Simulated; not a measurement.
# Ag4Ge4Ca2, PBE: a self-consistent calculation at fixed positions

Program: an electronic-structure code (development build), plane waves with its own PAW datasets. The cell is strained, with displaced atoms. It was generated, and needn't be a real material.

## Input

Lengths are in Å, energies in eV and positions fractional. Keys for the starting density, mixing and convergence are left out.

```yaml
crystal:
  lattice:
    - [0.00087, 9.138599, 0.122155]
    - [4.440864, 0.000435, -0.065924]
    - [2.303854, 2.20778, -5.615823]
  atoms:
    - { symbol: Ag, position: [0.364129, 0.267873, 0.497646] }
    - { symbol: Ag, position: [0.898496, 0.275826, 0.49771] }
    - { symbol: Ag, position: [0.108464, 0.783624, 0.474797] }
    - { symbol: Ag, position: [0.612356, 0.763976, 0.480012] }
    - { symbol: Ge, position: [0.207642, 0.417094, 0.167901] }
    - { symbol: Ge, position: [0.719673, 0.403352, 0.216111] }
    - { symbol: Ge, position: [0.282601, 0.648025, 0.804781] }
    - { symbol: Ge, position: [0.794108, 0.587217, 0.781614] }
    - { symbol: Ca, position: [0.979625, 0.000287, 0.977011] }
    - { symbol: Ca, position: [0.500249, 0.051786, 0.989671] }
kpoints:
  mp_grid: { grid: [2, 5, 3], shift: [0.0, 0.0, 0.0] }
magnetization:
  spin_polarized: false
scf:
  occupations: { method: fermi_dirac }
  lower_state_search: "off"
hamiltonian:
  pseudopotentials: { kind: paw }
  xc: pbe
basis:
  ecutwfc: 420
```

## Result

- Free energy: -51177.2118 eV per cell, -5117.7212 eV per atom (its zero depends on the PAW datasets)
- Energy extrapolated to zero smearing: -51177.1516 eV per cell
- Valence electrons: 152
- k-points at the start of the run: 16
- Spin: not polarised

Electrons near each atom are the smooth valence density's integral over a sphere (radii in Å: Ag 1.40, Ge 1.40, Ca 1.40). The spheres may overlap, only waves up to 11 Å⁻¹ are summed, and the values aren't ionic charges.

| Atom | Electrons |
|---|---|
| Ag 1 | 17.97 |
| Ag 2 | 18.04 |
| Ag 3 | 18.00 |
| Ag 4 | 18.00 |
| Ge 5 | 13.25 |
| Ge 6 | 12.91 |
| Ge 7 | 13.22 |
| Ge 8 | 12.91 |
| Ca 9 | 8.37 |
| Ca 10 | 8.32 |

Long-wave Fourier components of the smooth valence density, as its integral over the cell times exp(-iG·r), in electrons:

| h k l | d, Å | Re | Im |
|---|---|---|---|
| 1 0 0 | 8.543 | 4.75 | -1.32 |
| 1 0 1 | 5.712 | -1.10 | -1.17 |
| 0 0 1 | 5.610 | -35.2 | -2.61 |
| 2 0 0 | 4.271 | -18.8 | 2.02 |
| 2 0 1 | 4.191 | -29.9 | 0.84 |
| 0 1 1 | 4.171 | -19.4 | 0.85 |
| 0 1 0 | 4.087 | -21.5 | 0.55 |
| 1 0 -1 | 4.072 | -2.30 | -2.14 |
| 1 1 1 | 3.942 | 4.27 | 9.40 |
| 1 -1 0 | 3.904 | -2.31 | -2.30 |
| 1 -1 -1 | 3.579 | -5.95 | 3.16 |
| 1 1 0 | 3.502 | 0.07 | -2.92 |
| 2 1 1 | 3.185 | -1.17 | -0.80 |
| 2 -1 0 | 3.182 | -1.11 | -3.96 |

This state isn't known to be the ground state.
